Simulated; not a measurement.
# B13N2, r2SCAN: a self-consistent calculation at fixed positions

Program: an electronic-structure code (development build), plane waves with its own PAW datasets. The cell is strained, with displaced atoms. It was generated, and needn't be a real material.

## Input

Lengths are in Å, energies in eV and positions fractional. Keys for the starting density, mixing and convergence are left out.

```yaml
crystal:
  lattice:
    - [2.781015, 1.755204, 4.207516]
    - [-2.733002, 1.651432, 4.215455]
    - [-0.065883, -3.19335, 4.129476]
  atoms:
    - { symbol: B, position: [0.18987, 0.692955, 0.216066] }
    - { symbol: B, position: [0.19599, 0.212372, 0.705815] }
    - { symbol: B, position: [0.695898, 0.22401, 0.193662] }
    - { symbol: B, position: [0.806397, 0.306568, 0.770599] }
    - { symbol: B, position: [0.296868, 0.793991, 0.803994] }
    - { symbol: B, position: [0.793136, 0.785469, 0.30425] }
    - { symbol: B, position: [0.006826, 0.639083, 0.006642] }
    - { symbol: B, position: [0.996036, 0.001889, 0.645432] }
    - { symbol: B, position: [0.643895, 0.987748, 0.01341] }
    - { symbol: B, position: [0.983709, 0.350678, 0.997401] }
    - { symbol: B, position: [0.35378, 0.995454, 0.986479] }
    - { symbol: B, position: [0.992459, 0.983839, 0.376877] }
    - { symbol: "N", position: [0.378855, 0.374409, 0.382287] }
    - { symbol: "N", position: [0.624308, 0.639399, 0.603652] }
    - { symbol: B, position: [0.493586, 0.496553, 0.497299] }
kpoints:
  mp_grid: { grid: [4, 4, 4], shift: [0.0, 0.0, 0.0] }
magnetization:
  spin_polarized: false
scf:
  occupations: { method: fermi_dirac }
  lower_state_search: "off"
hamiltonian:
  pseudopotentials: { kind: paw }
  xc: r2scan
basis:
  ecutwfc: 500
```

## Result

- Free energy: -2803.5865 eV per cell, -186.9058 eV per atom (its zero depends on the PAW datasets)
- Energy extrapolated to zero smearing: -2803.5451 eV per cell
- Valence electrons: 49
- k-points at the start of the run: 36
- Spin: not polarised

Electrons near each atom are the smooth valence density's integral over a sphere (radii in Å: B 1.15, N 1.02). The spheres may overlap, only waves up to 11 Å⁻¹ are summed, and the values aren't ionic charges.

| Atom | Electrons |
|---|---|
| B 1 | 3.63 |
| B 2 | 3.61 |
| B 3 | 3.48 |
| B 4 | 3.53 |
| B 5 | 3.46 |
| B 6 | 3.79 |
| B 7 | 3.43 |
| B 8 | 3.64 |
| B 9 | 3.37 |
| B 10 | 3.52 |
| B 11 | 3.44 |
| B 12 | 3.50 |
| N 13 | 5.40 |
| N 14 | 5.32 |
| B 15 | 3.30 |

Long-wave Fourier components of the smooth valence density, as its integral over the cell times exp(-iG·r), in electrons:

| h k l | d, Å | Re | Im |
|---|---|---|---|
| 1 0 0 | 4.569 | -0.36 | 0.28 |
| 0 0 1 | 4.506 | -1.64 | -0.09 |
| 0 1 0 | 4.452 | -1.07 | 0.48 |
| 1 1 1 | 4.182 | 5.59 | -0.36 |
| 1 1 0 | 3.923 | 3.41 | -0.06 |
| 0 1 1 | 3.827 | 4.28 | 0.49 |
| 1 0 1 | 3.740 | 4.25 | 0.19 |
| 1 0 -1 | 2.854 | 3.85 | -0.71 |
| 0 1 -1 | 2.762 | 3.74 | -0.87 |
| 1 -1 0 | 2.756 | 4.17 | 0.14 |
| 2 1 1 | 2.655 | -9.01 | -0.04 |
| 1 2 1 | 2.638 | -9.72 | 0.28 |
| 1 1 2 | 2.601 | -8.30 | -0.38 |
| 1 1 -1 | 2.416 | -9.94 | -0.15 |

This state isn't known to be the ground state.
